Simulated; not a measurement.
# TiN2C2S2, a composed functional: a self-consistent calculation at fixed positions

Program: an electronic-structure code (development build), plane waves with its own PAW datasets. The cell is a known structure type with other elements put in, then strained and with its atoms displaced. It was generated, and needn't be a real material.

## Input

Lengths are in Å, energies in eV and positions fractional. Keys for the starting density, mixing and convergence are left out.

```yaml
crystal:
  lattice:
    - [0.012356, 3.645767, -0.084608]
    - [5.248218, -1.805639, 0.123997]
    - [1.505414, 0.135901, -6.080337]
  atoms:
    - { symbol: Ti, position: [0.986147, 0.997745, 0.008299] }
    - { symbol: "N", position: [0.859729, 0.719447, 0.822213] }
    - { symbol: "N", position: [0.141469, 0.293174, 0.170828] }
    - { symbol: C, position: [0.749895, 0.513983, 0.772497] }
    - { symbol: C, position: [0.24778, 0.493525, 0.23189] }
    - { symbol: S, position: [0.640413, 0.264696, 0.718129] }
    - { symbol: S, position: [0.346932, 0.747589, 0.266148] }
kpoints:
  mp_grid: { grid: [5, 4, 3], shift: [0.0, 0.5, 0.0] }
magnetization:
  spin_polarized: false
scf:
  occupations: { method: fermi_dirac }
  lower_state_search: "off"
hamiltonian:
  pseudopotentials: { kind: paw }
  xc: { exchange: rpbe, correlation: pbe }
basis:
  ecutwfc: 420
```

## Result

- Free energy: -5588.5515 eV per cell, -798.3645 eV per atom (its zero depends on the PAW datasets)
- Energy extrapolated to zero smearing: -5588.4849 eV per cell
- Valence electrons: 42
- k-points at the start of the run: 30
- Spin: not polarised

Electrons near each atom are the smooth valence density's integral over a sphere (radii in Å: Ti 1.40, N 1.02, C 1.06, S 1.32). The spheres may overlap, only waves up to 11 Å⁻¹ are summed, and the values aren't ionic charges.

| Atom | Electrons |
|---|---|
| Ti 1 | 10.94 |
| N 2 | 5.36 |
| N 3 | 5.34 |
| C 4 | 5.21 |
| C 5 | 5.24 |
| S 6 | 6.17 |
| S 7 | 6.29 |

Long-wave Fourier components of the smooth valence density, as its integral over the cell times exp(-iG·r), in electrons:

| h k l | d, Å | Re | Im |
|---|---|---|---|
| 0 0 1 | 6.098 | 13.9 | -0.54 |
| 0 1 0 | 5.120 | 0.85 | 0.39 |
| 0 1 1 | 4.445 | 7.93 | -0.08 |
| 0 1 -1 | 3.547 | 7.15 | 0.77 |
| 1 -1 0 | 3.437 | 8.00 | 0.39 |
| 1 0 0 | 3.428 | 8.92 | 0.52 |
| 1 0 1 | 3.151 | -3.94 | -0.11 |
| 0 0 2 | 3.049 | -6.19 | -1.34 |
| 1 -1 -1 | 3.038 | -3.02 | 0.58 |
| 1 -1 1 | 2.952 | 22.0 | 1.09 |
| 0 1 2 | 2.925 | 5.69 | -0.94 |
| 1 0 -1 | 2.849 | 21.6 | 0.85 |
| 0 2 1 | 2.577 | 7.32 | -0.23 |
| 0 2 0 | 2.560 | 0.92 | 0.74 |

This state isn't known to be the ground state.
